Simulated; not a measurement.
# Ag2Tb2, PBE: a self-consistent calculation at fixed positions

Program: an electronic-structure code (development build), plane waves with its own PAW datasets. The cell is disordered. It was generated, and needn't be a real material.

## Input

Lengths are in Å, energies in eV and positions fractional. Keys for the starting density, mixing and convergence are left out.

```yaml
crystal:
  lattice:
    - [5.008841, -0.119261, -0.483773]
    - [-0.507903, 4.717998, -0.644142]
    - [0.648993, 0.130181, 3.991715]
  atoms:
    - { symbol: Ag, position: [0.43747, 0.95556, 0.853971] }
    - { symbol: Ag, position: [0.09444, 0.531133, 0.017395] }
    - { symbol: Tb, position: [0.564297, 0.43416, 0.351378], spin: 6.0 }
    - { symbol: Tb, position: [0.960176, 0.997515, 0.502837], spin: 6.0 }
kpoints:
  mp_grid: { grid: [4, 4, 5], shift: [0.0, 0.0, 0.0] }
magnetization:
  spin_polarized: true
scf:
  occupations: { method: fermi_dirac }
hamiltonian:
  pseudopotentials: { kind: paw }
  xc: pbe
basis:
  ecutwfc: 420
```

## Result

- Free energy: -35068.8544 eV per cell, -8767.2136 eV per atom (its zero depends on the PAW datasets)
- Energy extrapolated to zero smearing: -35068.6266 eV per cell
- Valence electrons: 76
- k-points at the start of the run: 42
- Spin: collinear
- Total spin moment of the cell: about 12.0 μB

Electrons near each atom are the smooth valence density's integral over a sphere (radii in Å: Ag 1.40, Tb 1.40). The spheres may overlap, only waves up to 11 Å⁻¹ are summed, and the values aren't ionic charges. The spin moments are the program's own, from other spheres that don't overlap.

| Atom | Electrons | Spin moment, μB |
|---|---|---|
| Ag 1 | 18.20 | 0.01 |
| Ag 2 | 18.19 | 0.01 |
| Tb 3 | 16.81 | 5.80 |
| Tb 4 | 16.81 | 5.81 |

Long-wave Fourier components of the smooth valence density, as the integral over the cell of the density times exp(-iG·r), in electrons:

| h k l | d, Å | Re | Im |
|---|---|---|---|
| 1 0 0 | 4.993 | -0.78 | -5.45 |
| 0 1 0 | 4.727 | 0.95 | 1.69 |
| 0 0 1 | 4.013 | 1.82 | -0.68 |
| 1 -1 0 | 3.637 | -5.58 | -2.64 |
| 1 1 0 | 3.259 | 4.10 | 4.51 |
| 0 1 -1 | 3.243 | -4.21 | -13.3 |
| 1 0 1 | 3.209 | 5.33 | -18.0 |
| 1 0 -1 | 3.053 | -8.25 | -13.9 |
| 0 1 1 | 2.903 | -16.0 | 26.1 |
| 1 -1 1 | 2.877 | -38.8 | -8.21 |
| 1 1 -1 | 2.586 | -35.3 | 15.0 |
| 1 -1 -1 | 2.544 | -25.9 | 18.3 |
| 2 0 0 | 2.497 | 27.1 | -4.77 |
| 1 1 1 | 2.478 | -21.7 | -12.6 |

This state isn't known to be the ground state. An open f shell has many self-consistent states, and a run often ends in a higher one.
